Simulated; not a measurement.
# SFe, ωPBEh: a self-consistent calculation at fixed positions

Program: an electronic-structure code (development build), plane waves with its own PAW datasets. The cell is a known structure type with other elements put in, at an estimated volume. It was generated, and needn't be a real material.

## Input

Lengths are in Å, energies in eV and positions fractional. Keys for the starting density, mixing and convergence are left out.

```yaml
crystal:
  lattice:
    - [0.0, 2.602388, 2.602388]
    - [2.602388, 0.0, 2.602388]
    - [2.602388, 2.602388, 0.0]
  atoms:
    - { symbol: S, position: [0.0, 0.0, 0.0], spin: 0.0 }
    - { symbol: Fe, position: [0.25, 0.25, 0.25], spin: 4.0 }
kpoints:
  mp_grid: { grid: [4, 4, 4], shift: [0, 0, 0] }
magnetization:
  spin_polarized: true
scf:
  occupations: { method: methfessel_paxton, width: 0.0995 }
hamiltonian:
  pseudopotentials: { kind: paw }
  xc: wpbeh
basis:
  ecutwfc: 420
```

## Result

The hybrid ran on the mesh above. Its free energy and density were then corrected to a 6×6×6 mesh, by adding the change that a PBE run showed between the two meshes.

- Free energy: -5384.0126 eV per cell, -2692.0063 eV per atom (its zero depends on the PAW datasets)
- Valence electrons: 22
- Spin: collinear
- Total spin moment of the cell: about 3.9 μB

Electrons near each atom are the smooth valence density's integral over a sphere (radii in Å: S 1.32, Fe 1.40). The spheres may overlap, only waves up to 11 Å⁻¹ are summed, and the values aren't ionic charges. The spin moments are the program's own, from other spheres that don't overlap.

| Atom | Electrons | Spin moment, μB |
|---|---|---|
| S 1 | 5.76 | 0.14 |
| Fe 2 | 15.69 | 3.38 |

Long-wave Fourier components of the smooth valence density, as the integral over the cell of the density times exp(-iG·r), in electrons:

| h k l | d, Å | Re | Im |
|---|---|---|---|
| 0 1 0 | 3.005 | 2.73 | -11.3 |
| 1 0 0 | 3.005 | 2.73 | -11.3 |
| 1 1 1 | 3.005 | 2.73 | 11.3 |
| 0 0 1 | 3.005 | 2.73 | -11.3 |
| 0 1 1 | 2.602 | -8.51 | 0.00 |
| 1 0 1 | 2.602 | -8.35 | 0.00 |
| 1 1 0 | 2.602 | -8.35 | 0.00 |
| 1 -1 0 | 1.840 | 8.31 | 0.00 |
| 0 1 -1 | 1.840 | 8.10 | 0.00 |
| 1 0 -1 | 1.840 | 8.31 | 0.00 |
| 1 2 1 | 1.840 | 8.31 | 0.00 |
| 2 1 1 | 1.840 | 8.10 | 0.00 |
| 1 1 2 | 1.840 | 8.31 | 0.00 |
| 0 2 1 | 1.569 | 0.02 | 6.49 |

This state isn't known to be the ground state. The atoms' spin moments are those before the correction to the finer mesh. A hybrid can settle in a wrong state on a partly filled d or f shell, so these values are doubtful.
